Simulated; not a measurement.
# Tl2Mo2, PBE: a self-consistent calculation at fixed positions

Program: an electronic-structure code (development build), plane waves with its own PAW datasets. The cell is a known structure type with other elements put in, at an estimated volume. It was generated, and needn't be a real material.

## Input

Lengths are in Å, energies in eV and positions fractional. Keys for the starting density, mixing and convergence are left out.

```yaml
crystal:
  lattice:
    - [3.5807492, 3.5807492, 0.0]
    - [0.0, 3.5807492, 3.5807492]
    - [3.5807492, 0.0, 3.5807492]
  atoms:
    - { symbol: Tl, position: [0.25, 0.25, 0.25] }
    - { symbol: Tl, position: [0.75, 0.75, 0.75] }
    - { symbol: Mo, position: [0.0, 0.0, 0.0], spin: 2, spin_axis: [0.26121, 0.0879, -0.96127] }
    - { symbol: Mo, position: [0.5, 0.5, 0.5], spin: 2, spin_axis: [-0.07856, -0.59207, -0.80205] }
kpoints:
  mp_grid: { grid: [4, 4, 4], shift: [0.0, 0.0, 0.0] }
magnetization:
  noncollinear: true
  spin_orbit: false
scf:
  occupations: { method: fermi_dirac }
hamiltonian:
  pseudopotentials: { kind: paw }
  xc: pbe
basis:
  ecutwfc: 420
```

## Result

- Free energy: -32795.7576 eV per cell, -8198.9394 eV per atom (its zero depends on the PAW datasets)
- Energy extrapolated to zero smearing: -32795.7126 eV per cell
- Valence electrons: 54
- k-points at the start of the run: 8
- Spin: spinor wavefunctions
- Total spin moment of the cell: about (0.0, 0.0, 0.0) μB

Electrons near each atom are the smooth valence density's integral over a sphere (radii in Å: Tl 1.40, Mo 1.40). The spheres may overlap, only waves up to 11 Å⁻¹ are summed, and the values aren't ionic charges. The spin moments are the program's own, under a smooth weight round each atom that overlaps its neighbours', so an atom can show some of a neighbour's spin and they needn't add up to the total.

| Atom | Electrons | Spin moment (x, y, z), μB |
|---|---|---|
| Tl 1 | 11.36 | 0.00, 0.00, 0.00 |
| Tl 2 | 11.36 | 0.00, 0.00, 0.00 |
| Mo 3 | 12.23 | 0.76, 1.52, -0.36 |
| Mo 4 | 12.23 | -0.76, -1.52, 0.35 |

Long-wave Fourier components of the smooth valence density, as its integral over the cell times exp(-iG·r), in electrons:

| h k l | d, Å | Re | Im |
|---|---|---|---|
| 0 1 1 | 3.581 | 1.67 | 0.00 |
| 1 0 1 | 3.581 | 1.67 | 0.00 |
| 1 1 0 | 3.581 | 1.67 | 0.00 |
| 0 1 -1 | 2.532 | 23.7 | 0.00 |
| 1 0 -1 | 2.532 | 23.7 | 0.00 |
| 1 1 2 | 2.532 | 23.7 | 0.00 |
| 1 2 1 | 2.532 | 23.7 | 0.00 |
| 1 -1 0 | 2.532 | 23.7 | 0.00 |
| 2 1 1 | 2.532 | 23.7 | 0.00 |
| 0 0 2 | 2.067 | 1.25 | 0.00 |
| 0 2 0 | 2.067 | 1.25 | 0.00 |
| 2 0 0 | 2.067 | 1.25 | 0.00 |
| 2 2 2 | 2.067 | 1.25 | 0.00 |
| 0 2 2 | 1.790 | 13.2 | 0.00 |

This state isn't known to be the ground state.
